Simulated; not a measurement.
# NiTiSn, PBE: a self-consistent calculation at fixed positions

Program: an electronic-structure code (development build), plane waves with its own PAW datasets. The cell is a crystal's, with a point defect. It was generated, and needn't be a real material.

## Input

Lengths are in Å, energies in eV and positions fractional. Keys for the starting density, mixing and convergence are left out.

```yaml
crystal:
  lattice:
    - [0.100492, 3.014193, 2.905946]
    - [3.03387, 0.05279, 2.953648]
    - [3.12564, 3.153665, -0.03898]
  atoms:
    - { symbol: Ni, position: [0.478714, 0.529907, 0.517864] }
    - { symbol: Ti, position: [0.244574, 0.243413, 0.25892] }
    - { symbol: Sn, position: [0.033027, 0.996217, 0.008551] }
kpoints:
  mp_grid: { grid: [5, 5, 5], shift: [0.0, 0.5, 0.5] }
magnetization:
  spin_polarized: false
scf:
  occupations: { method: fermi_dirac }
  lower_state_search: "off"
hamiltonian:
  pseudopotentials: { kind: paw }
  xc: pbe
basis:
  ecutwfc: 420
```

## Result

- Free energy: -14362.9463 eV per cell, -4787.6488 eV per atom (its zero depends on the PAW datasets)
- Energy extrapolated to zero smearing: -14362.9060 eV per cell
- Valence electrons: 44
- k-points at the start of the run: 63
- Spin: not polarised

Electrons near each atom are the smooth valence density's integral over a sphere (radii in Å: Ni 1.38, Ti 1.40, Sn 1.40). The spheres may overlap, only waves up to 11 Å⁻¹ are summed, and the values aren't ionic charges.

| Atom | Electrons |
|---|---|
| Ni 1 | 17.58 |
| Ti 2 | 11.19 |
| Sn 3 | 12.54 |

Long-wave Fourier components of the smooth valence density, as its integral over the cell times exp(-iG·r), in electrons:

| h k l | d, Å | Re | Im |
|---|---|---|---|
| 0 0 1 | 3.578 | -5.68 | -7.09 |
| 1 1 1 | 3.516 | -5.57 | 8.38 |
| 0 1 0 | 3.440 | -4.76 | -5.08 |
| 1 0 0 | 3.367 | -5.16 | -11.6 |
| 1 0 1 | 3.052 | 14.3 | -1.69 |
| 0 1 1 | 3.025 | 13.9 | -4.21 |
| 1 1 0 | 2.948 | 14.2 | -2.76 |
| 1 1 2 | 2.220 | 22.1 | -5.03 |
| 0 1 -1 | 2.152 | 22.0 | 0.12 |
| 1 2 1 | 2.116 | 20.9 | -4.67 |
| 1 0 -1 | 2.107 | 21.3 | 2.26 |
| 2 1 1 | 2.090 | 20.9 | -2.46 |
| 1 -1 0 | 2.084 | 20.7 | 2.12 |
| 1 0 2 | 1.881 | -5.01 | 3.82 |

This state isn't known to be the ground state.
